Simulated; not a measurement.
# Lu4Sn2Zn10, r2SCAN: a self-consistent calculation at fixed positions

Program: an electronic-structure code (development build), plane waves with its own PAW datasets. The cell is a known structure type with other elements put in, then strained and with its atoms displaced. It was generated, and needn't be a real material.

## Input

Lengths are in Å, energies in eV and positions fractional. Keys for the starting density, mixing and convergence are left out.

```yaml
crystal:
  lattice:
    - [4.347274, 0.028607, 0.027524]
    - [2.120808, -7.893526, 0.137472]
    - [-0.055626, 0.135383, -8.547516]
  atoms:
    - { symbol: Lu, position: [0.813897, 0.404555, 0.762303] }
    - { symbol: Lu, position: [0.209804, 0.589577, 0.247686] }
    - { symbol: Lu, position: [0.008872, 0.981743, 0.998513] }
    - { symbol: Lu, position: [0.008028, 0.004831, 0.522192] }
    - { symbol: Sn, position: [0.457235, 0.103165, 0.754754] }
    - { symbol: Sn, position: [0.505219, 0.887558, 0.247829] }
    - { symbol: Zn, position: [0.175239, 0.641306, 0.891887] }
    - { symbol: Zn, position: [0.810685, 0.373779, 0.395544] }
    - { symbol: Zn, position: [0.835714, 0.381863, 0.100507] }
    - { symbol: Zn, position: [0.175965, 0.639119, 0.613152] }
    - { symbol: Zn, position: [0.336602, 0.331122, 0.990063] }
    - { symbol: Zn, position: [0.695862, 0.691053, 0.480393] }
    - { symbol: Zn, position: [0.669445, 0.696586, 0.01486] }
    - { symbol: Zn, position: [0.334211, 0.322076, 0.512947] }
    - { symbol: Zn, position: [0.589489, 0.789529, 0.751904] }
    - { symbol: Zn, position: [0.397312, 0.205047, 0.255475] }
kpoints:
  mp_grid: { grid: [4, 3, 2], shift: [0.0, 0.5, 0.0] }
magnetization:
  spin_polarized: false
scf:
  occupations: { method: fermi_dirac }
  lower_state_search: "off"
hamiltonian:
  pseudopotentials: { kind: paw }
  xc: r2scan
basis:
  ecutwfc: 500
```

## Result

- Free energy: -104314.4391 eV per cell, -6519.6524 eV per atom (its zero depends on the PAW datasets)
- Energy extrapolated to zero smearing: -104314.3568 eV per cell
- Valence electrons: 248
- k-points at the start of the run: 14
- Spin: not polarised

Electrons near each atom are the smooth valence density's integral over a sphere (radii in Å: Lu 1.40, Sn 1.40, Zn 1.40). The spheres may overlap, only waves up to 11 Å⁻¹ are summed, and the values aren't ionic charges.

| Atom | Electrons |
|---|---|
| Lu 1 | 22.86 |
| Lu 2 | 22.90 |
| Lu 3 | 22.77 |
| Lu 4 | 22.76 |
| Sn 5 | 12.56 |
| Sn 6 | 12.60 |
| Zn 7 | 11.62 |
| Zn 8 | 11.52 |
| Zn 9 | 11.58 |
| Zn 10 | 11.55 |
| Zn 11 | 11.60 |
| Zn 12 | 11.59 |
| Zn 13 | 11.71 |
| Zn 14 | 11.57 |
| Zn 15 | 11.55 |
| Zn 16 | 11.42 |

Long-wave Fourier components of the smooth valence density, as its integral over the cell times exp(-iG·r), in electrons:

| h k l | d, Å | Re | Im |
|---|---|---|---|
| 0 0 1 | 8.544 | 3.15 | 3.51 |
| 0 1 0 | 7.904 | -15.6 | 4.86 |
| 0 1 -1 | 5.896 | -4.41 | -0.85 |
| 0 1 1 | 5.713 | 0.42 | 8.12 |
| 0 0 2 | 4.272 | 6.79 | -1.18 |
| 1 0 0 | 4.206 | 16.0 | -5.23 |
| 1 1 0 | 4.177 | 6.90 | -2.16 |
| 0 2 0 | 3.952 | 13.3 | 7.17 |
| 0 1 -2 | 3.809 | 26.2 | 7.52 |
| 1 1 -1 | 3.784 | -14.9 | -1.95 |
| 1 0 -1 | 3.780 | 20.3 | -5.97 |
| 1 0 1 | 3.767 | -19.7 | 6.07 |
| 1 1 1 | 3.722 | 15.8 | 2.43 |
| 0 1 2 | 3.709 | 30.5 | -4.88 |

This state isn't known to be the ground state.
